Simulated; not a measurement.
# Li4Mn2Si2O8, PBE: a self-consistent calculation at fixed positions

Program: an electronic-structure code (development build), plane waves with its own PAW datasets. The cell is strained, with displaced atoms. It was generated, and needn't be a real material.

## Input

Lengths are in Å, energies in eV and positions fractional. Keys for the starting density, mixing and convergence are left out.

```yaml
crystal:
  lattice:
    - [6.245555, 0.061852, 0.127912]
    - [0.052588, 5.331157, -0.103106]
    - [0.100666, -0.095438, 4.926939]
  atoms:
    - { symbol: Li, position: [0.744194, 0.823747, 0.985904] }
    - { symbol: Li, position: [0.740117, 0.173206, 0.489081] }
    - { symbol: Li, position: [0.240644, 0.829597, 0.005623] }
    - { symbol: Li, position: [0.259566, 0.16026, 0.511054] }
    - { symbol: Mn, position: [0.501994, 0.343595, 0.998112] }
    - { symbol: Mn, position: [0.991518, 0.675872, 0.508076] }
    - { symbol: Si, position: [4.0e-05, 0.311581, 0.979873] }
    - { symbol: Si, position: [0.512299, 0.693848, 0.485147] }
    - { symbol: O, position: [0.497299, 0.689043, 0.168055] }
    - { symbol: O, position: [0.029296, 0.293018, 0.650907] }
    - { symbol: O, position: [0.486772, 0.382504, 0.584344] }
    - { symbol: O, position: [0.989665, 0.627501, 0.082749] }
    - { symbol: O, position: [0.791274, 0.165738, 0.106143] }
    - { symbol: O, position: [0.719136, 0.809823, 0.596773] }
    - { symbol: O, position: [0.227551, 0.193595, 0.063484] }
    - { symbol: O, position: [0.281426, 0.828212, 0.615741] }
kpoints:
  mp_grid: { grid: [3, 4, 4], shift: [0.5, 0.5, 0.0] }
magnetization:
  spin_polarized: false
scf:
  occupations: { method: fermi_dirac }
  lower_state_search: "off"
hamiltonian:
  pseudopotentials: { kind: paw }
  xc: pbe
basis:
  ecutwfc: 420
```

## Result

- Free energy: -14436.1842 eV per cell, -902.2615 eV per atom (its zero depends on the PAW datasets)
- Energy extrapolated to zero smearing: -14435.9018 eV per cell
- Valence electrons: 98
- k-points at the start of the run: 24
- Spin: not polarised

Electrons near each atom are the smooth valence density's integral over a sphere (radii in Å: Li 1.40, Mn 1.40, Si 1.40, O 0.95). The spheres may overlap, only waves up to 11 Å⁻¹ are summed, and the values aren't ionic charges.

| Atom | Electrons |
|---|---|
| Li 1 | 3.93 |
| Li 2 | 3.58 |
| Li 3 | 3.75 |
| Li 4 | 4.39 |
| Mn 5 | 14.65 |
| Mn 6 | 14.60 |
| Si 7 | 6.90 |
| Si 8 | 7.24 |
| O 9 | 5.90 |
| O 10 | 5.84 |
| O 11 | 5.75 |
| O 12 | 5.75 |
| O 13 | 5.82 |
| O 14 | 5.94 |
| O 15 | 5.86 |
| O 16 | 5.80 |

Long-wave Fourier components of the smooth valence density, as its integral over the cell times exp(-iG·r), in electrons:

| h k l | d, Å | Re | Im |
|---|---|---|---|
| 1 0 0 | 6.241 | -0.26 | -0.35 |
| 0 1 0 | 5.327 | -12.4 | 1.00 |
| 0 0 1 | 4.921 | 0.28 | 2.02 |
| 1 1 0 | 4.094 | -0.63 | 11.3 |
| 1 -1 0 | 4.011 | 4.61 | -11.4 |
| 1 0 1 | 3.945 | -10.6 | 1.38 |
| 1 0 -1 | 3.788 | -15.9 | -2.46 |
| 0 1 -1 | 3.688 | -2.26 | -19.5 |
| 0 1 1 | 3.546 | 0.17 | -18.0 |
| 1 -1 1 | 3.198 | 7.90 | 1.89 |
| 1 1 -1 | 3.152 | 7.41 | 2.15 |
| 1 1 1 | 3.143 | 8.24 | -1.92 |
| 2 0 0 | 3.120 | 16.5 | 1.23 |
| 1 -1 -1 | 3.027 | 5.05 | -0.80 |

This state isn't known to be the ground state.
